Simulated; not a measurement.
# LaRh2Si2, PBE: a self-consistent calculation at fixed positions

Program: an electronic-structure code (development build), plane waves with its own PAW datasets. The cell is a known structure type with other elements put in, then strained and with its atoms displaced. It was generated, and needn't be a real material.

## Input

Lengths are in Å, energies in eV and positions fractional. Keys for the starting density, mixing and convergence are left out.

```yaml
crystal:
  lattice:
    - [0.005303, 4.116481, 0.002196]
    - [4.128688, 0.005303, 0.006549]
    - [2.058832, 2.058154, -5.139513]
  atoms:
    - { symbol: La, position: [0.998275, 0.99177, 0.005695] }
    - { symbol: Rh, position: [0.747623, 0.254099, 0.501702] }
    - { symbol: Rh, position: [0.238061, 0.73485, 0.498014] }
    - { symbol: Si, position: [0.39709, 0.382231, 0.237148] }
    - { symbol: Si, position: [0.625922, 0.630578, 0.74322] }
kpoints:
  mp_grid: { grid: [5, 5, 4], shift: [0.5, 0.0, 0.0] }
magnetization:
  spin_polarized: false
scf:
  occupations: { method: fermi_dirac }
  lower_state_search: "off"
hamiltonian:
  pseudopotentials: { kind: paw }
  xc: pbe
basis:
  ecutwfc: 420
```

## Result

- Free energy: -20332.7249 eV per cell, -4066.5450 eV per atom (its zero depends on the PAW datasets)
- Energy extrapolated to zero smearing: -20332.6771 eV per cell
- Valence electrons: 53
- k-points at the start of the run: 51
- Spin: not polarised

Electrons near each atom are the smooth valence density's integral over a sphere (radii in Å: La 1.40, Rh 1.40, Si 1.40). The spheres may overlap, only waves up to 11 Å⁻¹ are summed, and the values aren't ionic charges.

| Atom | Electrons |
|---|---|
| La 1 | 8.26 |
| Rh 2 | 16.48 |
| Rh 3 | 16.48 |
| Si 4 | 3.71 |
| Si 5 | 3.80 |

Long-wave Fourier components of the smooth valence density, as its integral over the cell times exp(-iG·r), in electrons:

| h k l | d, Å | Re | Im |
|---|---|---|---|
| 0 0 1 | 5.144 | -21.2 | -0.29 |
| 0 1 0 | 3.836 | 1.54 | 0.35 |
| 0 1 1 | 3.827 | 4.90 | 0.10 |
| 1 0 0 | 3.823 | 3.70 | 0.30 |
| 1 0 1 | 3.821 | 2.16 | -0.16 |
| 1 1 1 | 2.919 | -15.0 | -1.70 |
| 1 -1 0 | 2.911 | -15.2 | -0.44 |
| 0 1 -1 | 2.642 | 4.99 | 0.20 |
| 1 0 -1 | 2.636 | 3.63 | 0.00 |
| 0 1 2 | 2.634 | 2.45 | -0.04 |
| 1 0 2 | 2.633 | 5.10 | -0.09 |
| 0 0 2 | 2.572 | 20.0 | -0.35 |
| 1 1 0 | 2.542 | 21.0 | 1.62 |
| 1 1 2 | 2.535 | 20.7 | 1.46 |

This state isn't known to be the ground state.
